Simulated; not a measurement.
# C4O4, a composed functional: a self-consistent calculation at fixed positions

Program: an electronic-structure code (development build), plane waves with its own PAW datasets. The cell is strained, with displaced atoms. It was generated, and needn't be a real material.

## Input

Lengths are in Å, energies in eV and positions fractional. Keys for the starting density, mixing and convergence are left out.

```yaml
crystal:
  lattice:
    - [5.56077073, 0.01670812, 0.03089608]
    - [0.01670812, 5.63970006, -0.08804664]
    - [0.03089608, -0.08804664, 5.49004505]
  atoms:
    - { symbol: C, position: [0.95248928, 0.95532307, 0.94487503] }
    - { symbol: C, position: [0.53053425, 0.06047635, 0.44347896] }
    - { symbol: C, position: [0.454253, 0.5354145, 0.07189325] }
    - { symbol: C, position: [0.03525814, 0.46775483, 0.56222085] }
    - { symbol: O, position: [0.06803946, 0.07110498, 0.0538631] }
    - { symbol: O, position: [0.43946713, 0.95584891, 0.57834123] }
    - { symbol: O, position: [0.56788887, 0.44794143, 0.94090142] }
    - { symbol: O, position: [0.91114705, 0.56727452, 0.44490654] }
kpoints:
  mp_grid: { grid: [3, 3, 4], shift: [0.5, 0.5, 0.0] }
magnetization:
  spin_polarized: false
scf:
  occupations: { method: fermi_dirac }
  lower_state_search: "off"
hamiltonian:
  pseudopotentials: { kind: paw }
  xc: { exchange: r2scan, correlation: pbe }
basis:
  ecutwfc: 500
```

## Result

- Free energy: -3272.9891 eV per cell, -409.1236 eV per atom (its zero depends on the PAW datasets)
- Energy extrapolated to zero smearing: -3272.9891 eV per cell
- Valence electrons: 40
- k-points at the start of the run: 19
- Spin: not polarised

Electrons near each atom are the smooth valence density's integral over a sphere (radii in Å: C 1.06, O 0.95). The spheres may overlap, only waves up to 11 Å⁻¹ are summed, and the values aren't ionic charges.

| Atom | Electrons |
|---|---|
| C 1 | 4.99 |
| C 2 | 5.02 |
| C 3 | 5.17 |
| C 4 | 4.85 |
| O 5 | 6.12 |
| O 6 | 6.13 |
| O 7 | 6.18 |
| O 8 | 6.07 |

Long-wave Fourier components of the smooth valence density, as its integral over the cell times exp(-iG·r), in electrons:

| h k l | d, Å | Re | Im |
|---|---|---|---|
| 0 1 0 | 5.638 | -0.23 | -0.61 |
| 1 0 0 | 5.560 | -0.51 | 0.79 |
| 0 0 1 | 5.488 | 0.23 | 0.66 |
| 0 1 -1 | 3.996 | 0.33 | -4.58 |
| 1 1 0 | 3.971 | -0.77 | -4.61 |
| 1 -1 0 | 3.946 | 0.85 | -5.77 |
| 1 0 1 | 3.928 | 0.43 | -3.31 |
| 1 0 -1 | 3.884 | 0.22 | 1.84 |
| 0 1 1 | 3.871 | -0.17 | -3.02 |
| 1 -1 1 | 3.251 | 21.9 | 0.22 |
| 1 1 -1 | 3.239 | 22.0 | -0.29 |
| 1 1 1 | 3.196 | 22.2 | -0.82 |
| 1 -1 -1 | 3.159 | 21.4 | 3.19 |
| 0 2 0 | 2.819 | 18.9 | -2.02 |

This state isn't known to be the ground state.
